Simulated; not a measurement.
# Cu, PBE: a self-consistent calculation at fixed positions

Program: an electronic-structure code (development build), plane waves with its own PAW datasets. The system is an isolated atom, molecule or cluster in a periodic box.

## Input

Lengths are in Å, energies in eV and positions fractional. Keys for the starting density, mixing and convergence are left out.

```yaml
crystal:
  lattice:
    - [9.329077, 0.0, 0.0]
    - [0.0, 7.428423, 0.0]
    - [0.0, 0.0, 7.136901]
  atoms:
    - { symbol: Cu, position: [0.009565, 0.230568, 0.28621] }
kpoints:
  mp_grid: { grid: [1, 1, 1], shift: [0.0, 0.0, 0.0] }
magnetization:
  spin_polarized: false
scf:
  occupations: { method: fermi_dirac }
  lower_state_search: "off"
hamiltonian:
  pseudopotentials: { kind: paw }
  xc: pbe
basis:
  ecutwfc: 420
```

## Result

- Free energy: -6621.6098 eV per cell, -6621.6098 eV per atom (its zero depends on the PAW datasets)
- Energy extrapolated to zero smearing: -6621.5266 eV per cell
- Valence electrons: 19
- k-points at the start of the run: 1
- Spin: not polarised

Electrons near each atom are the smooth valence density's integral over a sphere (radii in Å: Cu 1.40). The spheres may overlap, only waves up to 11 Å⁻¹ are summed, and the values aren't ionic charges.

| Atom | Electrons |
|---|---|
| Cu 1 | 17.89 |

Long-wave Fourier components of the smooth valence density, as its integral over the cell times exp(-iG·r), in electrons:

| h k l | d, Å | Re | Im |
|---|---|---|---|
| 1 0 0 | 9.329 | 18.3 | -1.10 |
| 0 1 0 | 7.428 | 2.19 | -17.9 |
| 0 0 1 | 7.137 | -4.05 | -17.5 |
| 1 1 0 | 5.811 | 1.08 | -17.4 |
| 1 -1 0 | 5.811 | 3.17 | 17.2 |
| 1 0 1 | 5.668 | -4.94 | -16.7 |
| 1 0 -1 | 5.668 | -2.90 | 17.2 |
| 0 1 1 | 5.146 | -17.0 | 1.80 |
| 0 1 -1 | 5.146 | 16.1 | 5.86 |
| 2 0 0 | 4.665 | 16.7 | -2.01 |
| 1 1 1 | 4.506 | -16.4 | 2.74 |
| 1 1 -1 | 4.506 | 16.0 | 4.75 |
| 1 -1 1 | 4.506 | 15.3 | -6.63 |
| 1 -1 -1 | 4.506 | -16.6 | -0.75 |

This state isn't known to be the ground state.
